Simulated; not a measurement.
# Tl3Pd2NiGd3, r2SCAN: a self-consistent calculation at fixed positions

Program: an electronic-structure code (development build), plane waves with its own PAW datasets. The cell is a crystal's, with a point defect. It was generated, and needn't be a real material.

## Input

Lengths are in Å, energies in eV and positions fractional. Keys for the starting density, mixing and convergence are left out.

```yaml
crystal:
  lattice:
    - [3.908385, 6.847244, -0.365474]
    - [-3.956933, 6.875273, -0.21198]
    - [-0.075245, -0.163434, 3.903854]
  atoms:
    - { symbol: Tl, position: [0.250346, 0.755241, 0.992887] }
    - { symbol: Tl, position: [0.750276, 0.002519, 0.994461] }
    - { symbol: Tl, position: [0.992291, 0.247587, 0.007403] }
    - { symbol: Pd, position: [0.003827, 0.998025, 0.502111] }
    - { symbol: Pd, position: [0.335909, 0.332293, 0.994313] }
    - { symbol: Ni, position: [0.671388, 0.663741, 0.995742] }
    - { symbol: Gd, position: [0.588508, 0.416614, 0.510833] }
    - { symbol: Gd, position: [0.41894, 0.999957, 0.495505] }
    - { symbol: Gd, position: [0.994932, 0.590668, 0.507937] }
kpoints:
  mp_grid: { grid: [3, 3, 5], shift: [0.5, 0.0, 0.0] }
magnetization:
  spin_polarized: false
scf:
  occupations: { method: fermi_dirac }
  lower_state_search: standard
hamiltonian:
  pseudopotentials: { kind: paw }
  xc: r2scan
basis:
  ecutwfc: 500
```

## Result

- Free energy: -82211.9736 eV per cell, -9134.6637 eV per atom (its zero depends on the PAW datasets)
- Energy extrapolated to zero smearing: -82211.7538 eV per cell
- Valence electrons: 147
- k-points at the start of the run: 23
- Spin: not polarised

Electrons near each atom are the smooth valence density's integral over a sphere (radii in Å: Tl 1.40, Pd 1.40, Ni 1.38, Gd 1.40). The spheres may overlap, only waves up to 11 Å⁻¹ are summed, and the values aren't ionic charges.

| Atom | Electrons |
|---|---|
| Tl 1 | 11.43 |
| Tl 2 | 11.44 |
| Tl 3 | 11.43 |
| Pd 4 | 17.46 |
| Pd 5 | 17.30 |
| Ni 6 | 17.41 |
| Gd 7 | 15.81 |
| Gd 8 | 15.82 |
| Gd 9 | 15.80 |

Long-wave Fourier components of the smooth valence density, as its integral over the cell times exp(-iG·r), in electrons:

| h k l | d, Å | Re | Im |
|---|---|---|---|
| 0 1 0 | 6.845 | 0.23 | 0.87 |
| 1 1 0 | 6.843 | 0.36 | -0.96 |
| 1 0 0 | 6.788 | -0.20 | 2.13 |
| 1 2 0 | 3.962 | 18.5 | -6.60 |
| 1 -1 0 | 3.930 | 18.1 | -8.81 |
| 2 1 0 | 3.929 | 19.8 | 5.15 |
| 0 0 1 | 3.891 | 3.54 | 2.53 |
| 1 1 -1 | 3.512 | -8.44 | -1.88 |
| 1 0 -1 | 3.492 | -9.71 | 1.99 |
| 0 2 0 | 3.422 | 13.9 | -1.88 |
| 2 2 0 | 3.421 | 14.6 | -0.96 |
| 0 1 -1 | 3.394 | -9.71 | 1.95 |
| 2 0 0 | 3.394 | 13.6 | -0.36 |
| 0 1 1 | 3.372 | -10.8 | -0.93 |

This state isn't known to be the ground state.
